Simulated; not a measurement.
# H8N4Na4, a composed functional: a self-consistent calculation at fixed positions

Program: an electronic-structure code (development build), plane waves with its own PAW datasets. The cell is a slab in vacuum. It was generated, and needn't be a real material.

## Input

Lengths are in Å, energies in eV and positions fractional. Keys for the starting density, mixing and convergence are left out.

```yaml
crystal:
  lattice:
    - [5.875936, 0.0, 0.0]
    - [2.923914, -6.074599, 0.0]
    - [0.0, 0.0, 21.95453962]
  atoms:
    - { symbol: H, position: [0.259797, 0.983695, 0.43142772] }
    - { symbol: H, position: [0.270968, 0.140699, 0.38716366] }
    - { symbol: H, position: [0.422666, 0.345519, 0.49156772] }
    - { symbol: H, position: [0.62171, 0.116597, 0.50230947] }
    - { symbol: H, position: [0.20937, 0.926546, 0.54159212] }
    - { symbol: H, position: [0.203715, 0.792211, 0.5807049] }
    - { symbol: H, position: [0.050663, 0.565641, 0.4763769] }
    - { symbol: H, position: [0.849195, 0.790735, 0.46567424] }
    - { symbol: "N", position: [0.21833, 0.027338, 0.39202282] }
    - { symbol: "N", position: [0.596756, 0.279442, 0.52050022] }
    - { symbol: "N", position: [0.269502, 0.866451, 0.58349588] }
    - { symbol: "N", position: [0.907557, 0.644259, 0.45033345] }
    - { symbol: Na, position: [0.654904, 0.624711, 0.54194605] }
    - { symbol: Na, position: [0.855009, 0.140181, 0.61283634] }
    - { symbol: Na, position: [0.832236, 0.274902, 0.42323246] }
    - { symbol: Na, position: [0.32471, 0.236327, 0.59952535] }
kpoints:
  mp_grid: { grid: [4, 3, 1], shift: [0.0, 0.0, 0.0] }
magnetization:
  spin_polarized: false
scf:
  occupations: { method: gaussian, width: 0.1513 }
  lower_state_search: "off"
hamiltonian:
  pseudopotentials: { kind: paw }
  xc: { exchange: { rpbe: 0.28, pbe: 0.72 }, correlation: pbe }
efield:
  axis: 3
  dipole_correction: true
basis:
  ecutwfc: 420
```

## Result

- Free energy: -7610.0522 eV per cell, -475.6283 eV per atom (its zero depends on the PAW datasets)
- Energy extrapolated to zero smearing: -7610.0045 eV per cell
- Valence electrons: 64
- k-points at the start of the run: 7
- Spin: not polarised

Electrons near each atom are the smooth valence density's integral over a sphere (radii in Å: H 0.66, N 1.02, Na 1.40). The spheres may overlap, only waves up to 11 Å⁻¹ are summed, and the values aren't ionic charges.

| Atom | Electrons |
|---|---|
| H 1 | 1.20 |
| H 2 | 1.12 |
| H 3 | 0.81 |
| H 4 | 0.82 |
| H 5 | 1.01 |
| H 6 | 1.65 |
| H 7 | 1.09 |
| H 8 | 1.10 |
| N 9 | 5.30 |
| N 10 | 5.01 |
| N 11 | 5.52 |
| N 12 | 5.24 |
| Na 13 | 8.33 |
| Na 14 | 8.29 |
| Na 15 | 8.28 |
| Na 16 | 8.24 |

Long-wave Fourier components of the smooth valence density, as its integral over the cell times exp(-iG·r), in electrons:

| h k l | d, Å | Re | Im |
|---|---|---|---|
| 0 0 1 | 21.954 | -55.7 | 6.81 |
| 0 0 2 | 10.977 | 34.4 | -10.6 |
| 0 0 3 | 7.318 | -8.82 | 10.0 |
| 0 1 0 | 6.075 | 4.88 | -13.8 |
| 0 1 1 | 5.855 | 0.19 | 12.5 |
| 0 1 -1 | 5.855 | -4.62 | 8.61 |
| 0 0 4 | 5.489 | -11.9 | -5.93 |
| 0 1 2 | 5.315 | -7.18 | -5.58 |
| 0 1 -2 | 5.315 | -1.48 | 0.69 |
| 1 0 0 | 5.295 | 1.44 | 5.91 |
| 1 1 0 | 5.285 | 7.02 | -12.2 |
| 1 0 1 | 5.147 | 0.94 | -11.2 |
| 1 0 -1 | 5.147 | -1.60 | -2.14 |
| 1 1 1 | 5.138 | -8.98 | 12.4 |

This state isn't known to be the ground state.
